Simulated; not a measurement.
# Be2Ir2, PBE0: a self-consistent calculation at fixed positions

Program: an electronic-structure code (development build), plane waves with its own PAW datasets. The cell is a known structure type with other elements put in, at an estimated volume. It was generated, and needn't be a real material.

## Input

Lengths are in Å, energies in eV and positions fractional. Keys for the starting density, mixing and convergence are left out.

```yaml
crystal:
  lattice:
    - [3.05890193, 0.0, 0.0]
    - [-1.52945147, 2.64909107, 0.0]
    - [0.0, 0.0, 4.96262429]
  atoms:
    - { symbol: Be, position: [0.33333, 0.66667, 0.0], spin: 0.0 }
    - { symbol: Be, position: [0.66666, 0.33333, 0.5], spin: 0.0 }
    - { symbol: Ir, position: [0.33333, 0.66667, 0.3782], spin: 1.0 }
    - { symbol: Ir, position: [0.66666, 0.33333, 0.8782], spin: 1.0 }
kpoints:
  mp_grid: { grid: [7, 7, 4], shift: [0, 0, 0] }
magnetization:
  spin_polarized: true
scf:
  occupations: { method: gaussian, width: 0.1498 }
hamiltonian:
  pseudopotentials: { kind: paw }
  xc: pbe0
basis:
  ecutwfc: 420
```

## Result

- Free energy: -24046.5084 eV per cell, -6011.6271 eV per atom (its zero depends on the PAW datasets)
- Energy extrapolated to zero smearing: -24046.5071 eV per cell
- Valence electrons: 38
- k-points at the start of the run: 24
- Spin: collinear
- Total spin moment of the cell: about 0.0 μB

Electrons near each atom are the smooth valence density's integral over a sphere (radii in Å: Be 1.31, Ir 1.40). The spheres may overlap, only waves up to 11 Å⁻¹ are summed, and the values aren't ionic charges. The spin moments are the program's own, from other spheres that don't overlap.

| Atom | Electrons | Spin moment, μB |
|---|---|---|
| Be 1 | 6.00 | 0.00 |
| Be 2 | 6.00 | 0.00 |
| Ir 3 | 16.78 | 0.01 |
| Ir 4 | 16.78 | 0.01 |

Long-wave Fourier components of the smooth valence density, as its integral over the cell times exp(-iG·r), in electrons:

| h k l | d, Å | Re | Im |
|---|---|---|---|
| 0 1 0 | 2.649 | -9.29 | 0.00 |
| 1 0 0 | 2.649 | -9.29 | 0.00 |
| 1 -1 0 | 2.649 | -9.29 | 0.00 |
| 0 0 2 | 2.481 | 1.56 | 16.1 |
| 0 1 1 | 2.337 | 8.92 | -8.67 |
| 0 1 -1 | 2.337 | -8.92 | -8.67 |
| 1 0 1 | 2.337 | -8.92 | 8.67 |
| 1 0 -1 | 2.337 | 8.92 | 8.67 |
| 1 -1 1 | 2.337 | 8.92 | -8.67 |
| 1 -1 -1 | 2.337 | -8.92 | -8.67 |
| 0 1 2 | 1.811 | -0.22 | -4.75 |
| 0 1 -2 | 1.811 | -0.22 | 4.75 |
| 1 0 2 | 1.811 | -0.22 | -4.75 |
| 1 0 -2 | 1.811 | -0.22 | 4.75 |

This state isn't known to be the ground state.
